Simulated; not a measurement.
# LuSr2O4, a composed functional: a self-consistent calculation at fixed positions

Program: an electronic-structure code (development build), plane waves with its own PAW datasets. The cell is a known structure type with other elements put in, at an estimated volume. It was generated, and needn't be a real material.

## Input

Lengths are in Å, energies in eV and positions fractional. Keys for the starting density, mixing and convergence are left out.

```yaml
crystal:
  lattice:
    - [3.997084, 0.0, 0.0]
    - [-1.998542, 3.46158, 0.0]
    - [0.0, -2.307716, 9.789604]
  atoms:
    - { symbol: Lu, position: [0.0, 0.0, 0.0] }
    - { symbol: Sr, position: [0.21518, 0.43036, 0.64554] }
    - { symbol: Sr, position: [0.78482, 0.56964, 0.35446] }
    - { symbol: O, position: [0.1281, 0.2562, 0.3843] }
    - { symbol: O, position: [0.8719, 0.7438, 0.6157] }
    - { symbol: O, position: [0.2926, 0.5852, 0.8778] }
    - { symbol: O, position: [0.7074, 0.4148, 0.1222] }
kpoints:
  mp_grid: { grid: [5, 5, 2], shift: [0.0, 0.0, 0.0] }
magnetization:
  spin_polarized: false
scf:
  occupations: { method: fermi_dirac, width: 0.0216 }
  lower_state_search: "off"
hamiltonian:
  pseudopotentials: { kind: paw }
  xc:
    exchange: { pbe: { weight: 1.0, kappa: 0.846, mu: 0.1654 } }
    correlation: lda
basis:
  ecutwfc: 420
```

## Result

- Free energy: -24142.5879 eV per cell, -3448.9411 eV per atom (its zero depends on the PAW datasets)
- Energy extrapolated to zero smearing: -24142.5788 eV per cell
- Valence electrons: 69
- k-points at the start of the run: 18
- Spin: not polarised

Electrons near each atom are the smooth valence density's integral over a sphere (radii in Å: Lu 1.40, Sr 1.40, O 0.95). The spheres may overlap, only waves up to 11 Å⁻¹ are summed, and the values aren't ionic charges.

| Atom | Electrons |
|---|---|
| Lu 1 | 22.48 |
| Sr 2 | 8.32 |
| Sr 3 | 8.32 |
| O 4 | 5.62 |
| O 5 | 5.62 |
| O 6 | 5.57 |
| O 7 | 5.57 |

Long-wave Fourier components of the smooth valence density, as its integral over the cell times exp(-iG·r), in electrons:

| h k l | d, Å | Re | Im |
|---|---|---|---|
| 0 0 1 | 9.790 | 12.3 | 0.00 |
| 0 0 2 | 4.895 | 19.0 | 0.00 |
| 0 1 -1 | 3.438 | 25.1 | 0.00 |
| 1 0 0 | 3.438 | 25.1 | 0.00 |
| 1 -1 0 | 3.438 | 25.1 | 0.00 |
| 0 1 0 | 3.369 | -0.50 | 0.00 |
| 1 0 -1 | 3.369 | -0.51 | 0.00 |
| 1 -1 1 | 3.369 | -0.51 | 0.00 |
| 0 0 3 | 3.263 | 26.6 | 0.00 |
| 1 0 1 | 3.131 | 19.0 | 0.00 |
| 1 -1 -1 | 3.131 | 19.0 | 0.00 |
| 0 1 -2 | 3.131 | 19.0 | 0.00 |
| 0 1 1 | 2.982 | 10.7 | 0.00 |
| 1 0 -2 | 2.982 | 10.7 | 0.00 |

This state isn't known to be the ground state.
